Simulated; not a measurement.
# Nb4Sn4Li2As2Se4, a composed functional: a self-consistent calculation at fixed positions

Program: an electronic-structure code (development build), plane waves with its own PAW datasets. The cell is a stack of two films. It was generated, and needn't be a real material.

## Input

Lengths are in Å, energies in eV and positions fractional. Keys for the starting density, mixing and convergence are left out.

```yaml
crystal:
  lattice:
    - [5.373496, 0.121096, 0.053847]
    - [-0.047451, -5.414009, 0.060991]
    - [0.117756, -0.131421, 11.699934]
  atoms:
    - { symbol: Nb, position: [0.986188, 0.145618, 0.36245] }
    - { symbol: Nb, position: [0.181384, 0.611136, 0.24858] }
    - { symbol: Nb, position: [0.475716, 0.885755, 0.044876] }
    - { symbol: Nb, position: [0.667258, 0.355442, 0.163753] }
    - { symbol: Sn, position: [0.689355, 0.825294, 0.233904] }
    - { symbol: Sn, position: [0.471637, 0.32168, 0.367241] }
    - { symbol: Sn, position: [0.184423, 0.148824, 0.150818] }
    - { symbol: Sn, position: [0.941028, 0.645822, 0.050549] }
    - { symbol: Li, position: [0.63953, 0.25665, 0.609018] }
    - { symbol: Li, position: [0.191721, 0.842498, 0.553353] }
    - { symbol: As, position: [0.719051, 0.76278, 0.82039] }
    - { symbol: As, position: [0.125273, 0.276541, 0.837274] }
    - { symbol: Se, position: [0.695382, 0.264409, 0.83522] }
    - { symbol: Se, position: [0.150547, 0.793756, 0.829566] }
    - { symbol: Se, position: [0.650171, 0.867655, 0.60213] }
    - { symbol: Se, position: [0.146968, 0.263776, 0.557344] }
kpoints:
  mp_grid: { grid: [4, 4, 2], shift: [0.5, 0.0, 0.0] }
magnetization:
  spin_polarized: false
scf:
  occupations: { method: fermi_dirac }
  lower_state_search: "off"
hamiltonian:
  pseudopotentials: { kind: paw }
  xc: { exchange: r2scan, correlation: pbe }
basis:
  ecutwfc: 500
```

## Result

- Free energy: -74450.0358 eV per cell, -4653.1272 eV per atom (its zero depends on the PAW datasets)
- Energy extrapolated to zero smearing: -74449.8740 eV per cell
- Valence electrons: 208
- k-points at the start of the run: 16
- Spin: not polarised

Electrons near each atom are the smooth valence density's integral over a sphere (radii in Å: Nb 1.40, Sn 1.40, Li 1.40, As 1.40, Se 1.40). The spheres may overlap, only waves up to 11 Å⁻¹ are summed, and the values aren't ionic charges.

| Atom | Electrons |
|---|---|
| Nb 1 | 11.36 |
| Nb 2 | 11.39 |
| Nb 3 | 11.43 |
| Nb 4 | 11.59 |
| Sn 5 | 12.68 |
| Sn 6 | 12.50 |
| Sn 7 | 12.66 |
| Sn 8 | 12.60 |
| Li 9 | 3.04 |
| Li 10 | 2.76 |
| As 11 | 14.03 |
| As 12 | 13.96 |
| Se 13 | 15.13 |
| Se 14 | 15.15 |
| Se 15 | 15.08 |
| Se 16 | 15.15 |

Long-wave Fourier components of the smooth valence density, as its integral over the cell times exp(-iG·r), in electrons:

| h k l | d, Å | Re | Im |
|---|---|---|---|
| 0 0 1 | 11.696 | 20.4 | -4.17 |
| 0 0 2 | 5.848 | -27.1 | 5.32 |
| 0 1 0 | 5.410 | 10.8 | -7.58 |
| 1 0 0 | 5.371 | 8.55 | 6.32 |
| 0 1 1 | 4.954 | -13.3 | 29.4 |
| 1 0 1 | 4.920 | -2.54 | 12.9 |
| 0 1 -1 | 4.868 | 1.69 | 12.7 |
| 1 0 -1 | 4.844 | 12.8 | -0.04 |
| 0 1 2 | 4.018 | 18.4 | -11.8 |
| 1 0 2 | 3.997 | 2.61 | 0.45 |
| 0 1 -2 | 3.927 | -8.93 | 4.25 |
| 1 0 -2 | 3.916 | -2.20 | -19.1 |
| 0 0 3 | 3.899 | -43.8 | 14.1 |
| 1 -1 0 | 3.874 | 13.3 | 10.6 |

This state isn't known to be the ground state.
